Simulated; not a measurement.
# Sr2H2I2, r2SCAN: a self-consistent calculation at fixed positions

Program: an electronic-structure code (development build), plane waves with its own PAW datasets. The cell is strained, with displaced atoms. It was generated, and needn't be a real material.

## Input

Lengths are in Å, energies in eV and positions fractional. Keys for the starting density, mixing and convergence are left out.

```yaml
crystal:
  lattice:
    - [4.386618, -0.074567, -0.081589]
    - [-0.074567, 4.329533, -0.047923]
    - [-0.157727, -0.092644, 8.303115]
  atoms:
    - { symbol: Sr, position: [0.090824, 0.484599, 0.18029] }
    - { symbol: Sr, position: [0.534083, 0.000378, 0.792094] }
    - { symbol: H, position: [0.024561, 0.06315, 0.968174] }
    - { symbol: H, position: [0.530067, 0.491354, 0.965261] }
    - { symbol: I, position: [0.009183, 0.513005, 0.703525] }
    - { symbol: I, position: [0.475474, 0.021279, 0.281778] }
kpoints:
  mp_grid: { grid: [4, 4, 2], shift: [0.0, 0.5, 0.5] }
magnetization:
  spin_polarized: false
scf:
  occupations: { method: methfessel_paxton, width: 0.0201 }
  lower_state_search: "off"
hamiltonian:
  pseudopotentials: { kind: paw }
  xc: r2scan
basis:
  ecutwfc: 500
```

## Result

- Free energy: -22204.3453 eV per cell, -3700.7242 eV per atom (its zero depends on the PAW datasets)
- Energy extrapolated to zero smearing: -22204.3453 eV per cell
- Valence electrons: 56
- k-points at the start of the run: 16
- Spin: not polarised

Electrons near each atom are the smooth valence density's integral over a sphere (radii in Å: Sr 1.40, H 0.66, I 1.40). The spheres may overlap, only waves up to 11 Å⁻¹ are summed, and the values aren't ionic charges.

| Atom | Electrons |
|---|---|
| Sr 1 | 8.08 |
| Sr 2 | 8.02 |
| H 3 | 0.63 |
| H 4 | 0.63 |
| I 5 | 15.23 |
| I 6 | 15.27 |

Long-wave Fourier components of the smooth valence density, as its integral over the cell times exp(-iG·r), in electrons:

| h k l | d, Å | Re | Im |
|---|---|---|---|
| 0 0 1 | 8.297 | 0.40 | 0.65 |
| 1 0 0 | 4.382 | -0.73 | -4.90 |
| 0 1 0 | 4.327 | -0.11 | -1.76 |
| 0 0 2 | 4.149 | -29.9 | -2.95 |
| 1 0 -1 | 3.938 | 4.89 | -14.0 |
| 0 1 -1 | 3.873 | 3.12 | 11.9 |
| 1 0 1 | 3.815 | -5.83 | 13.0 |
| 0 1 1 | 3.800 | -2.85 | -13.1 |
| 1 -1 0 | 3.134 | -27.5 | 0.75 |
| 1 0 -2 | 3.072 | 4.53 | 18.0 |
| 0 1 -2 | 3.030 | -2.76 | -15.0 |
| 1 1 0 | 3.027 | -27.5 | 3.78 |
| 0 1 2 | 2.960 | -1.14 | 15.7 |
| 1 0 2 | 2.957 | 0.12 | -11.9 |

This state isn't known to be the ground state.
